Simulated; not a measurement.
# WFeBa2O6, PBEsol: a self-consistent calculation at fixed positions

Program: an electronic-structure code (development build), plane waves with its own PAW datasets. The cell is strained, with displaced atoms. It was generated, and needn't be a real material.

## Input

Lengths are in Å, energies in eV and positions fractional. Keys for the starting density, mixing and convergence are left out.

```yaml
crystal:
  lattice:
    - [-2.998469, 2.928704, 4.153436]
    - [2.882795, -2.829798, 4.001454]
    - [2.856571, 2.6879, -4.083383]
  atoms:
    - { symbol: W, position: [0.029781, 0.031531, 0.038666] }
    - { symbol: Fe, position: [0.538705, 0.506652, 0.050475] }
    - { symbol: Ba, position: [0.709441, 0.216907, 0.458148] }
    - { symbol: Ba, position: [0.295572, 0.785647, 0.566547] }
    - { symbol: O, position: [0.277062, 0.234346, 0.47796] }
    - { symbol: O, position: [0.227984, 0.750955, 0.962414] }
    - { symbol: O, position: [0.796823, 0.823108, 0.593755] }
    - { symbol: O, position: [0.768096, 0.25181, 0.982262] }
    - { symbol: O, position: [0.222052, 0.2289, 0.986893] }
    - { symbol: O, position: [0.724977, 0.75455, 0.967098] }
kpoints:
  mp_grid: { grid: [4, 4, 5], shift: [0.5, 0.0, 0.5] }
magnetization:
  spin_polarized: false
scf:
  occupations: { method: fermi_dirac }
  lower_state_search: "off"
hamiltonian:
  pseudopotentials: { kind: paw }
  xc: pbesol
basis:
  ecutwfc: 420
```

## Result

- Free energy: -29800.5541 eV per cell, -2980.0554 eV per atom (its zero depends on the PAW datasets)
- Energy extrapolated to zero smearing: -29800.5011 eV per cell
- Valence electrons: 86
- k-points at the start of the run: 40
- Spin: not polarised

Electrons near each atom are the smooth valence density's integral over a sphere (radii in Å: W 1.40, Fe 1.40, Ba 1.40, O 0.95). The spheres may overlap, only waves up to 11 Å⁻¹ are summed, and the values aren't ionic charges.

| Atom | Electrons |
|---|---|
| W 1 | 14.35 |
| Fe 2 | 15.49 |
| Ba 3 | 7.46 |
| Ba 4 | 7.47 |
| O 5 | 5.85 |
| O 6 | 5.66 |
| O 7 | 5.85 |
| O 8 | 5.69 |
| O 9 | 5.78 |
| O 10 | 5.65 |

Long-wave Fourier components of the smooth valence density, as its integral over the cell times exp(-iG·r), in electrons:

| h k l | d, Å | Re | Im |
|---|---|---|---|
| 1 0 -1 | 4.751 | 0.42 | -0.62 |
| 1 0 0 | 4.673 | -4.39 | 1.39 |
| 0 1 0 | 4.629 | 2.73 | -1.82 |
| 0 1 -1 | 4.571 | 1.61 | -3.33 |
| 1 -1 0 | 4.112 | 21.4 | -2.00 |
| 1 1 -1 | 4.075 | 21.8 | -5.93 |
| 0 0 1 | 3.914 | 22.3 | -0.07 |
| 2 0 -1 | 2.950 | 15.6 | -4.95 |
| 1 -1 -1 | 2.866 | 16.6 | 3.23 |
| 0 2 -1 | 2.843 | 15.0 | 2.73 |
| 1 1 -2 | 2.826 | 14.7 | 2.59 |
| 1 1 0 | 2.820 | 14.8 | -4.32 |
| 1 -1 1 | 2.805 | 13.2 | -4.57 |
| 2 -1 -1 | 2.508 | -1.85 | 1.65 |

This state isn't known to be the ground state.
